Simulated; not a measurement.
# MoMgC2O6, BLYP: a self-consistent calculation at fixed positions

Program: an electronic-structure code (development build), plane waves with its own PAW datasets. The cell is a known structure type with other elements put in, at an estimated volume. It was generated, and needn't be a real material.

## Input

Lengths are in Å, energies in eV and positions fractional. Keys for the starting density, mixing and convergence are left out.

```yaml
crystal:
  lattice:
    - [2.32424, 4.025699, 0.0]
    - [-2.32424, 4.025699, 0.0]
    - [0.0, -2.683799, 5.073402]
  atoms:
    - { symbol: Mo, position: [0.0, 0.0, 0.0] }
    - { symbol: Mg, position: [0.5, 0.5, 0.5] }
    - { symbol: C, position: [0.2435, 0.2435, 0.7305] }
    - { symbol: C, position: [0.7565, 0.7565, 0.2695] }
    - { symbol: O, position: [0.7618, 0.7662, 0.8367] }
    - { symbol: O, position: [0.3087, 0.7618, 0.8367] }
    - { symbol: O, position: [0.7662, 0.3087, 0.8367] }
    - { symbol: O, position: [0.2382, 0.2338, 0.1633] }
    - { symbol: O, position: [0.6913, 0.2382, 0.1633] }
    - { symbol: O, position: [0.2338, 0.6913, 0.1633] }
kpoints:
  mp_grid: { grid: [5, 5, 4], shift: [0.0, 0.0, 0.0] }
magnetization:
  spin_polarized: false
scf:
  occupations: { method: tetrahedron }
  lower_state_search: "off"
hamiltonian:
  pseudopotentials: { kind: paw }
  xc: blyp
basis:
  ecutwfc: 420
```

## Result

- Free energy: -10786.2089 eV per cell, -1078.6209 eV per atom (its zero depends on the PAW datasets)
- Valence electrons: 68
- k-points at the start of the run: 51
- Spin: not polarised

Electrons near each atom are the smooth valence density's integral over a sphere (radii in Å: Mo 1.40, Mg 1.40, C 1.06, O 0.95). The spheres may overlap, only waves up to 11 Å⁻¹ are summed, and the values aren't ionic charges.

| Atom | Electrons |
|---|---|
| Mo 1 | 17.62 |
| Mg 2 | 9.48 |
| C 3 | 2.89 |
| C 4 | 2.89 |
| O 5 | 5.86 |
| O 6 | 5.86 |
| O 7 | 5.86 |
| O 8 | 5.86 |
| O 9 | 5.86 |
| O 10 | 5.86 |

Long-wave Fourier components of the smooth valence density, as its integral over the cell times exp(-iG·r), in electrons:

| h k l | d, Å | Re | Im |
|---|---|---|---|
| 0 0 1 | 5.073 | 18.5 | 0.00 |
| 1 1 -1 | 3.892 | -0.07 | 0.00 |
| 0 1 0 | 3.892 | -0.07 | 0.00 |
| 1 0 0 | 3.892 | -0.07 | 0.00 |
| 1 1 0 | 3.558 | 19.4 | 0.00 |
| 0 1 -1 | 3.558 | 19.4 | 0.00 |
| 1 0 -1 | 3.558 | 19.4 | 0.00 |
| 0 1 1 | 2.765 | 8.98 | 0.00 |
| 1 0 1 | 2.765 | 8.98 | 0.00 |
| 1 1 -2 | 2.765 | 8.98 | 0.00 |
| 0 0 2 | 2.537 | -1.39 | 0.00 |
| 0 1 -2 | 2.428 | 7.97 | 0.00 |
| 1 0 -2 | 2.428 | 7.97 | 0.00 |
| 1 1 1 | 2.428 | 7.97 | 0.00 |

This state isn't known to be the ground state.
